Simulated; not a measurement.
# Cl2O2Am2, PBEsol: a self-consistent calculation at fixed positions

Program: an electronic-structure code (development build), plane waves with its own PAW datasets. The cell matches entry 4124687 of the Crystallography Open Database, at 1.017 times its volume per atom.

## Input

Lengths are in Å, energies in eV and positions fractional. Keys for the starting density, mixing and convergence are left out.

```yaml
crystal:
  lattice:
    - [4.022998, 0.0, 0.0]
    - [0.0, 4.022998, 0.0]
    - [0.0, 0.0, 6.818982]
  atoms:
    - { symbol: Cl, position: [0.0, 0.5, 0.635] }
    - { symbol: Cl, position: [0.5, 0.0, 0.365] }
    - { symbol: O, position: [0.0, 0.0, 0.0] }
    - { symbol: O, position: [0.5, 0.5, 0.0] }
    - { symbol: Am, position: [0.0, 0.5, 0.18], spin: 6, spin_axis: [0.44721, 0.0, 0.89443] }
    - { symbol: Am, position: [0.5, 0.0, 0.82], spin: 6, spin_axis: [0.44721, 0.0, -0.89443] }
kpoints:
  mp_grid: { grid: [5, 5, 3], shift: [0.0, 0.0, 0.0] }
magnetization:
  noncollinear: true
  spin_orbit: false
scf:
  occupations: { method: fermi_dirac }
hamiltonian:
  pseudopotentials: { kind: paw }
  xc: pbesol
basis:
  ecutwfc: 420
```

## Result

- Free energy: -34091.5875 eV per cell, -5681.9313 eV per atom (its zero depends on the PAW datasets)
- Energy extrapolated to zero smearing: -34091.4333 eV per cell
- Valence electrons: 60
- k-points at the start of the run: 12
- Spin: spinor wavefunctions
- Total spin moment of the cell: about (12.0, 0.0, 0.0) μB

Electrons near each atom are the smooth valence density's integral over a sphere (radii in Å: Cl 1.28, O 0.95, Am 1.40). The spheres may overlap, only waves up to 11 Å⁻¹ are summed, and the values aren't ionic charges. The spin moments are the program's own, under a smooth weight round each atom that overlaps its neighbours', so an atom can show some of a neighbour's spin and they needn't add up to the total.

| Atom | Electrons | Spin moment (x, y, z), μB |
|---|---|---|
| Cl 1 | 6.22 | 0.01, 0.00, 0.00 |
| Cl 2 | 6.22 | 0.01, 0.00, 0.00 |
| O 3 | 5.67 | 0.15, 0.00, 0.00 |
| O 4 | 5.67 | 0.15, 0.00, 0.00 |
| Am 5 | 14.33 | 5.29, 0.00, 0.00 |
| Am 6 | 14.33 | 5.29, 0.00, 0.00 |

Long-wave Fourier components of the smooth valence density, as the integral over the cell of the density times exp(-iG·r), in electrons:

| h k l | d, Å | Re | Im |
|---|---|---|---|
| 0 0 1 | 6.819 | 15.7 | 0.00 |
| 0 1 1 | 3.465 | 0.00 | 11.7 |
| 0 1 -1 | 3.465 | 0.00 | -11.7 |
| 1 0 1 | 3.465 | 0.00 | -11.7 |
| 1 0 -1 | 3.465 | 0.00 | 11.7 |
| 0 0 2 | 3.409 | -3.79 | 0.00 |
| 1 1 0 | 2.845 | -14.0 | 0.00 |
| 1 -1 0 | 2.845 | -14.0 | 0.00 |
| 1 1 1 | 2.625 | 5.68 | 0.00 |
| 1 1 -1 | 2.625 | 5.68 | 0.00 |
| 1 -1 1 | 2.625 | 5.68 | 0.00 |
| 1 -1 -1 | 2.625 | 5.68 | 0.00 |
| 0 1 2 | 2.601 | 0.00 | 16.7 |
| 0 1 -2 | 2.601 | 0.00 | -16.7 |

This state isn't known to be the ground state. An open f shell has many self-consistent states, and a run often ends in a higher one.
